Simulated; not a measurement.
# Ga2IrRh, a composed functional: a self-consistent calculation at fixed positions

Program: an electronic-structure code (development build), plane waves with its own PAW datasets. The cell is a known structure type with other elements put in, then strained and with its atoms displaced. It was generated, and needn't be a real material.

## Input

Lengths are in Å, energies in eV and positions fractional. Keys for the starting density, mixing and convergence are left out.

```yaml
crystal:
  lattice:
    - [-0.009976, 3.015834, 2.998039]
    - [2.993256, 0.002611, 2.985452]
    - [2.99732, 3.007312, -0.001454]
  atoms:
    - { symbol: Ga, position: [0.220332, 0.290922, 0.252524] }
    - { symbol: Ga, position: [0.745904, 0.755775, 0.733367] }
    - { symbol: Ir, position: [0.523664, 0.504637, 0.490094] }
    - { symbol: Rh, position: [0.98725, 0.004861, 0.995598] }
kpoints:
  mp_grid: { grid: [5, 5, 5], shift: [0.5, 0.5, 0.5] }
magnetization:
  spin_polarized: false
scf:
  occupations: { method: fermi_dirac, width: 0.0501 }
  lower_state_search: "off"
hamiltonian:
  pseudopotentials: { kind: paw }
  xc: { exchange: rpw86, correlation: lyp }
basis:
  ecutwfc: 420
```

## Result

- Free energy: -26069.3983 eV per cell, -6517.3496 eV per atom (its zero depends on the PAW datasets)
- Energy extrapolated to zero smearing: -26069.3928 eV per cell
- Valence electrons: 60
- k-points at the start of the run: 63
- Spin: not polarised

Electrons near each atom are the smooth valence density's integral over a sphere (radii in Å: Ga 1.40, Ir 1.40, Rh 1.40). The spheres may overlap, only waves up to 11 Å⁻¹ are summed, and the values aren't ionic charges.

| Atom | Electrons |
|---|---|
| Ga 1 | 12.63 |
| Ga 2 | 12.60 |
| Ir 3 | 16.27 |
| Rh 4 | 16.60 |

Long-wave Fourier components of the smooth valence density, as its integral over the cell times exp(-iG·r), in electrons:

| h k l | d, Å | Re | Im |
|---|---|---|---|
| 1 0 0 | 3.477 | 2.29 | 2.84 |
| 0 0 1 | 3.464 | -0.51 | -0.43 |
| 1 1 1 | 3.462 | 2.45 | 2.26 |
| 0 1 0 | 3.458 | -1.48 | 0.28 |
| 1 0 1 | 3.010 | 2.71 | -2.47 |
| 0 1 1 | 3.000 | 2.92 | 2.16 |
| 1 1 0 | 2.992 | 2.40 | -0.50 |
| 1 -1 0 | 2.127 | 27.4 | 3.62 |
| 2 1 1 | 2.126 | 27.8 | 1.08 |
| 1 0 -1 | 2.124 | 27.8 | -0.05 |
| 1 1 2 | 2.123 | 27.9 | 1.11 |
| 0 1 -1 | 2.118 | 27.8 | -3.75 |
| 1 2 1 | 2.114 | 27.5 | -2.59 |
| 2 0 1 | 1.817 | -0.20 | 1.82 |

This state isn't known to be the ground state.
